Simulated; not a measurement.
# Nb4S4C2, a composed functional: a self-consistent calculation at fixed positions

Program: an electronic-structure code (development build), plane waves with its own PAW datasets. The cell is a slab in vacuum. It was generated, and needn't be a real material.

## Input

Lengths are in Å, energies in eV and positions fractional. Keys for the starting density, mixing and convergence are left out.

```yaml
crystal:
  lattice:
    - [3.368917, 0.0, 0.0]
    - [1.753974, 8.712059, 0.0]
    - [0.0, 0.0, 16.13225]
  atoms:
    - { symbol: Nb, position: [0.589541, 0.139302, 0.002284] }
    - { symbol: Nb, position: [0.148952, 0.110242, 0.191833] }
    - { symbol: Nb, position: [0.19739, 0.863359, 0.052307] }
    - { symbol: Nb, position: [0.72638, 0.807983, 0.228986] }
    - { symbol: S, position: [0.409227, 0.63573, 0.161734] }
    - { symbol: S, position: [0.878295, 0.608278, 0.339514] }
    - { symbol: S, position: [0.088622, 0.281703, 0.088394] }
    - { symbol: S, position: [0.499199, 0.255982, 0.253367] }
    - { symbol: C, position: [0.634131, 0.940322, 0.126204] }
    - { symbol: C, position: [0.132168, 0.939387, 0.302629] }
kpoints:
  mp_grid: { grid: [5, 2, 1], shift: [0.5, 0.5, 0.0] }
magnetization:
  spin_polarized: false
scf:
  occupations: { method: fermi_dirac, width: 0.1095 }
  lower_state_search: "off"
hamiltonian:
  pseudopotentials: { kind: paw }
  xc: { exchange: slater, correlation: vwn5 }
basis:
  ecutwfc: 420
```

## Result

- Free energy: -21730.7391 eV per cell, -2173.0739 eV per atom (its zero depends on the PAW datasets)
- Energy extrapolated to zero smearing: -21730.5457 eV per cell
- Valence electrons: 84
- k-points at the start of the run: 5
- Spin: not polarised

Electrons near each atom are the smooth valence density's integral over a sphere (radii in Å: Nb 1.40, S 1.32, C 1.06). The spheres may overlap, only waves up to 11 Å⁻¹ are summed, and the values aren't ionic charges.

| Atom | Electrons |
|---|---|
| Nb 1 | 11.17 |
| Nb 2 | 11.76 |
| Nb 3 | 11.31 |
| Nb 4 | 11.58 |
| S 5 | 5.32 |
| S 6 | 4.94 |
| S 7 | 5.53 |
| S 8 | 5.43 |
| C 9 | 3.91 |
| C 10 | 3.29 |

Long-wave Fourier components of the smooth valence density, as its integral over the cell times exp(-iG·r), in electrons:

| h k l | d, Å | Re | Im |
|---|---|---|---|
| 0 0 1 | 16.132 | 36.9 | -54.0 |
| 0 1 0 | 8.712 | 26.6 | 2.93 |
| 0 0 2 | 8.066 | -9.67 | -24.3 |
| 0 1 1 | 7.666 | 25.9 | -18.7 |
| 0 1 -1 | 7.666 | 12.2 | 8.10 |
| 0 1 2 | 5.919 | 2.48 | -19.5 |
| 0 1 -2 | 5.919 | 3.27 | 4.22 |
| 0 0 3 | 5.377 | 2.98 | 3.36 |
| 0 1 3 | 4.576 | 2.71 | 0.01 |
| 0 1 -3 | 4.576 | 0.70 | -3.62 |
| 0 2 0 | 4.356 | -10.7 | -4.67 |
| 0 2 1 | 4.205 | -7.28 | 6.79 |
| 0 2 -1 | 4.205 | -4.01 | -8.21 |
| 0 0 4 | 4.033 | 14.0 | -2.08 |

This state isn't known to be the ground state.
